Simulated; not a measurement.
# I6Cs2Sn, PBE: a self-consistent calculation at fixed positions

Program: an electronic-structure code (development build), plane waves with its own PAW datasets. The cell is a slab in vacuum. It was generated, and needn't be a real material.

## Input

Lengths are in Å, energies in eV and positions fractional. Keys for the starting density, mixing and convergence are left out.

```yaml
crystal:
  lattice:
    - [8.18104, 0.0, 0.0]
    - [4.008845, 7.055982, 0.0]
    - [0.0, 0.0, 20.68863698]
  atoms:
    - { symbol: I, position: [0.475411, 0.013396, 0.58631015] }
    - { symbol: I, position: [0.357886, 0.31771, 0.41085355] }
    - { symbol: I, position: [0.819856, 0.358443, 0.42330469] }
    - { symbol: I, position: [0.041577, 0.993721, 0.57015998] }
    - { symbol: I, position: [0.04698, 0.514099, 0.58664763] }
    - { symbol: I, position: [0.341891, 0.836342, 0.41733067] }
    - { symbol: Cs, position: [0.558459, 0.492202, 0.58914645] }
    - { symbol: Cs, position: [0.814169, 0.84693, 0.41132823] }
    - { symbol: Sn, position: [0.143037, 0.178926, 0.48766147] }
kpoints:
  mp_grid: { grid: [3, 3, 1], shift: [0.5, 0.5, 0.0] }
magnetization:
  spin_polarized: false
scf:
  occupations: { method: gaussian, width: 0.0897 }
  lower_state_search: "off"
hamiltonian:
  pseudopotentials: { kind: paw }
  xc: pbe
efield:
  axis: 3
  dipole_correction: true
  amplitude: 0.121
basis:
  ecutwfc: 420
```

## Result

- Free energy: -62450.2795 eV per cell, -6938.9199 eV per atom (its zero depends on the PAW datasets)
- Energy extrapolated to zero smearing: -62450.2767 eV per cell
- Valence electrons: 134
- k-points at the start of the run: 5
- Spin: not polarised

Electrons near each atom are the smooth valence density's integral over a sphere (radii in Å: I 1.40, Cs 1.40, Sn 1.40). The spheres may overlap, only waves up to 11 Å⁻¹ are summed, and the values aren't ionic charges.

| Atom | Electrons |
|---|---|
| I 1 | 15.08 |
| I 2 | 15.08 |
| I 3 | 15.14 |
| I 4 | 15.13 |
| I 5 | 15.05 |
| I 6 | 15.11 |
| Cs 7 | 6.67 |
| Cs 8 | 6.67 |
| Sn 9 | 12.14 |

Long-wave Fourier components of the smooth valence density, as its integral over the cell times exp(-iG·r), in electrons:

| h k l | d, Å | Re | Im |
|---|---|---|---|
| 0 0 1 | 20.689 | -116 | -1.56 |
| 0 0 2 | 10.344 | 69.9 | 2.63 |
| 1 0 0 | 7.113 | 6.62 | -22.5 |
| 0 1 0 | 7.056 | 9.65 | -17.7 |
| 1 1 0 | 7.042 | -10.8 | -19.8 |
| 0 0 3 | 6.896 | -12.8 | -2.99 |
| 1 0 1 | 6.727 | -7.45 | 27.1 |
| 1 0 -1 | 6.727 | -7.71 | 13.4 |
| 0 1 1 | 6.678 | -13.9 | 20.8 |
| 0 1 -1 | 6.678 | -5.20 | 12.4 |
| 1 1 1 | 6.667 | 5.29 | 13.4 |
| 1 1 -1 | 6.667 | 12.3 | 25.0 |
| 1 0 2 | 5.861 | 9.38 | -26.1 |
| 1 0 -2 | 5.861 | 10.2 | -2.54 |

This state isn't known to be the ground state.
